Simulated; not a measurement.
# Er4Rh4, r2SCAN +U: a self-consistent calculation at fixed positions

Program: an electronic-structure code (development build), plane waves with its own PAW datasets. The cell is strained, with displaced atoms. It was generated, and needn't be a real material.

## Input

Lengths are in Å, energies in eV and positions fractional. Keys for the starting density, mixing and convergence are left out.

```yaml
crystal:
  lattice:
    - [3.360844, 0.093944, -3.433429]
    - [0.092886, 6.853335, -0.095002]
    - [3.209938, -0.001058, 3.282523]
  atoms:
    - { symbol: Er, position: [0.98657, 0.992891, 0.011054], spin: 3.0 }
    - { symbol: Er, position: [0.99785, 0.502952, 0.989508], spin: -3.0 }
    - { symbol: Er, position: [0.511846, 0.970742, 0.476393], spin: 3.0 }
    - { symbol: Er, position: [0.516605, 0.470866, 0.53428], spin: -3.0 }
    - { symbol: Rh, position: [0.985715, 0.287856, 0.463222], spin: 1.0 }
    - { symbol: Rh, position: [0.958362, 0.746027, 0.536249], spin: -1.0 }
    - { symbol: Rh, position: [0.503223, 0.239461, 0.994187], spin: 1.0 }
    - { symbol: Rh, position: [0.46163, 0.765667, 0.931684], spin: -1.0 }
kpoints:
  mp_grid: { grid: [4, 3, 4], shift: [0.0, 0.0, 0.5] }
magnetization:
  spin_polarized: true
scf:
  occupations: { method: fermi_dirac }
hamiltonian:
  pseudopotentials: { kind: paw }
  xc: r2scan
  hubbard:
    projectors: all-electron-ortho-atomic
    sites: [{ species: Er, l: f, u: 2.93, j: 0.6 }]
basis:
  ecutwfc: 500
```

## Result

- Free energy: -74068.4911 eV per cell, -9258.5614 eV per atom (its zero depends on the PAW datasets)
- Energy extrapolated to zero smearing: -74068.4313 eV per cell
- Valence electrons: 156
- k-points at the start of the run: 24
- Spin: collinear
- Total spin moment of the cell: about 0.0 μB

Electrons near each atom are the smooth valence density's integral over a sphere (radii in Å: Er 1.40, Rh 1.40). The spheres may overlap, only waves up to 11 Å⁻¹ are summed, and the values aren't ionic charges. The spin moments are the program's own, from other spheres that don't overlap.

| Atom | Electrons | Spin moment, μB |
|---|---|---|
| Er 1 | 20.00 | 3.03 |
| Er 2 | 20.07 | -3.02 |
| Er 3 | 20.10 | 3.02 |
| Er 4 | 20.13 | -3.02 |
| Rh 5 | 16.42 | 0.03 |
| Rh 6 | 16.46 | -0.01 |
| Rh 7 | 16.36 | 0.01 |
| Rh 8 | 16.46 | -0.01 |

Long-wave Fourier components of the smooth valence density, as the integral over the cell of the density times exp(-iG·r), in electrons:

| h k l | d, Å | Re | Im |
|---|---|---|---|
| 0 1 0 | 6.849 | -1.53 | 1.66 |
| 1 0 0 | 4.801 | -0.06 | 6.88 |
| 0 0 1 | 4.590 | -0.03 | 7.40 |
| 1 1 0 | 4.005 | -4.46 | 1.45 |
| 1 -1 0 | 3.861 | -6.65 | -1.35 |
| 0 1 1 | 3.813 | -4.42 | -7.43 |
| 0 1 -1 | 3.813 | 14.4 | 6.34 |
| 0 2 0 | 3.425 | 14.1 | 17.7 |
| 1 0 -1 | 3.354 | 15.6 | -1.16 |
| 1 0 1 | 3.282 | 16.8 | -13.7 |
| 1 1 -1 | 3.045 | 6.60 | 0.22 |
| 1 1 1 | 2.991 | 4.34 | 7.26 |
| 1 -1 -1 | 2.981 | -5.38 | -3.65 |
| 1 -1 1 | 2.929 | -0.66 | 2.11 |

This state isn't known to be the ground state. An open f shell has many self-consistent states, and a run often ends in a higher one.
